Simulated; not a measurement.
# Pb2O7N2AsF, r2SCAN: a self-consistent calculation at fixed positions

Program: an electronic-structure code (development build), plane waves with its own PAW datasets. The cell is a crystal's, with a point defect. It was generated, and needn't be a real material.

## Input

Lengths are in Å, energies in eV and positions fractional. Keys for the starting density, mixing and convergence are left out.

```yaml
crystal:
  lattice:
    - [-5.432621, -0.046681, 0.065358]
    - [-0.062041, 0.020323, 5.137178]
    - [0.03695, 7.952965, 2.599763]
  atoms:
    - { symbol: Pb, position: [0.004166, 0.107266, 0.762413] }
    - { symbol: Pb, position: [0.035989, 0.889314, 0.252277] }
    - { symbol: O, position: [0.505503, 0.320847, 0.765442] }
    - { symbol: O, position: [0.49759, 0.053502, 0.239362] }
    - { symbol: O, position: [0.292652, 0.702801, 0.620143] }
    - { symbol: O, position: [0.700108, 0.266735, 0.389601] }
    - { symbol: O, position: [0.744184, 0.702523, 0.6354] }
    - { symbol: O, position: [0.279669, 0.273916, 0.375941] }
    - { symbol: "N", position: [0.502489, 0.541113, 0.670361] }
    - { symbol: "N", position: [0.500384, 0.215963, 0.327383] }
    - { symbol: As, position: [0.734803, 0.789693, 0.010722] }
    - { symbol: F, position: [0.248054, 0.717928, 0.030387] }
    - { symbol: O, position: [0.985612, 0.292128, 0.019102] }
kpoints:
  mp_grid: { grid: [4, 4, 3], shift: [0.0, 0.0, 0.0] }
magnetization:
  spin_polarized: false
scf:
  occupations: { method: fermi_dirac }
  lower_state_search: "off"
hamiltonian:
  pseudopotentials: { kind: paw }
  xc: r2scan
basis:
  ecutwfc: 500
```

## Result

- Free energy: -34247.8805 eV per cell, -2634.4523 eV per atom (its zero depends on the PAW datasets)
- Energy extrapolated to zero smearing: -34247.8264 eV per cell
- Valence electrons: 102
- k-points at the start of the run: 26
- Spin: not polarised

Electrons near each atom are the smooth valence density's integral over a sphere (radii in Å: Pb 1.40, O 0.95, N 1.02, As 1.40, F 0.96). The spheres may overlap, only waves up to 11 Å⁻¹ are summed, and the values aren't ionic charges.

| Atom | Electrons |
|---|---|
| Pb 1 | 11.75 |
| Pb 2 | 11.77 |
| O 3 | 6.14 |
| O 4 | 5.93 |
| O 5 | 5.70 |
| O 6 | 5.91 |
| O 7 | 5.50 |
| O 8 | 5.81 |
| N 9 | 6.07 |
| N 10 | 6.36 |
| As 11 | 13.51 |
| F 12 | 6.60 |
| O 13 | 5.37 |

Long-wave Fourier components of the smooth valence density, as its integral over the cell times exp(-iG·r), in electrons:

| h k l | d, Å | Re | Im |
|---|---|---|---|
| 0 0 1 | 7.942 | 7.13 | -2.51 |
| 1 0 0 | 5.431 | 2.71 | 4.17 |
| 0 1 1 | 4.899 | 4.44 | 1.34 |
| 0 1 0 | 4.875 | 11.8 | 3.53 |
| 1 0 -1 | 4.519 | 14.4 | 5.97 |
| 1 0 1 | 4.447 | 7.16 | 6.64 |
| 0 0 2 | 3.971 | -9.69 | -3.17 |
| 0 1 2 | 3.702 | 11.8 | 22.9 |
| 1 1 0 | 3.680 | 9.05 | 5.88 |
| 0 1 -1 | 3.671 | 6.77 | 23.5 |
| 1 1 1 | 3.670 | 5.53 | 5.09 |
| 1 -1 -1 | 3.606 | 16.2 | -1.19 |
| 1 -1 0 | 3.578 | 15.9 | -1.46 |
| 1 0 -2 | 3.232 | 0.24 | 7.50 |

This state isn't known to be the ground state.
